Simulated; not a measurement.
# LuO6RuCl2, r2SCAN with spin-orbit coupling: a self-consistent calculation at fixed positions

Program: an electronic-structure code (development build), plane waves with its own PAW datasets. The cell is a known structure type with other elements put in, at an estimated volume. It was generated, and needn't be a real material.

## Input

Lengths are in Å, energies in eV and positions fractional. Keys for the starting density, mixing and convergence are left out.

```yaml
crystal:
  lattice:
    - [0.0, 3.927703, 3.927703]
    - [3.927703, 0.0, 3.927703]
    - [3.927703, 3.927703, 0.0]
  atoms:
    - { symbol: Lu, position: [0.0, 0.0, 0.0] }
    - { symbol: O, position: [0.7369, 0.2631, 0.2631] }
    - { symbol: O, position: [0.2631, 0.7369, 0.2631] }
    - { symbol: O, position: [0.2631, 0.7369, 0.7369] }
    - { symbol: O, position: [0.7369, 0.2631, 0.7369] }
    - { symbol: O, position: [0.2631, 0.2631, 0.7369] }
    - { symbol: O, position: [0.7369, 0.7369, 0.2631] }
    - { symbol: Ru, position: [0.5, 0.5, 0.5] }
    - { symbol: Cl, position: [0.25, 0.25, 0.25] }
    - { symbol: Cl, position: [0.75, 0.75, 0.75] }
kpoints:
  mp_grid: { grid: [4, 4, 4], shift: [0.0, 0.0, 0.0] }
magnetization:
  noncollinear: true
  spin_orbit: true
scf:
  occupations: { method: fermi_dirac }
hamiltonian:
  pseudopotentials: { kind: paw_fr }
  xc: r2scan
basis:
  ecutwfc: 500
```

## Result

- Free energy: -26173.0535 eV per cell, -2617.3053 eV per atom (its zero depends on the PAW datasets)
- Energy extrapolated to zero smearing: -26172.9552 eV per cell
- Valence electrons: 91
- k-points at the start of the run: 8
- Spin: spinor wavefunctions, with every site's spin moment under 0.01 μB

Electrons near each atom are the smooth valence density's integral over a sphere (radii in Å: Lu 1.40, O 0.95, Ru 1.40, Cl 1.28). The spheres may overlap, only waves up to 11 Å⁻¹ are summed, and the values aren't ionic charges.

| Atom | Electrons |
|---|---|
| Lu 1 | 23.58 |
| O 2 | 5.66 |
| O 3 | 5.66 |
| O 4 | 5.66 |
| O 5 | 5.66 |
| O 6 | 5.66 |
| O 7 | 5.66 |
| Ru 8 | 16.62 |
| Cl 9 | 5.91 |
| Cl 10 | 5.91 |

Long-wave Fourier components of the smooth valence density, as its integral over the cell times exp(-iG·r), in electrons:

| h k l | d, Å | Re | Im |
|---|---|---|---|
| 0 0 1 | 4.535 | 5.80 | 0.00 |
| 0 1 0 | 4.535 | 5.80 | 0.00 |
| 1 0 0 | 4.535 | 5.80 | 0.00 |
| 1 1 1 | 4.535 | 5.80 | 0.00 |
| 0 1 1 | 3.928 | 31.9 | 0.00 |
| 1 0 1 | 3.928 | 31.9 | 0.00 |
| 1 1 0 | 3.928 | 31.9 | 0.00 |
| 1 2 1 | 2.777 | 22.9 | 0.00 |
| 2 1 1 | 2.777 | 22.9 | 0.00 |
| 0 1 -1 | 2.777 | 22.9 | 0.00 |
| 1 0 -1 | 2.777 | 22.9 | 0.00 |
| 1 1 2 | 2.777 | 22.9 | 0.00 |
| 1 -1 0 | 2.777 | 22.9 | 0.00 |
| 0 1 2 | 2.369 | 8.00 | 0.00 |

This state isn't known to be the ground state.
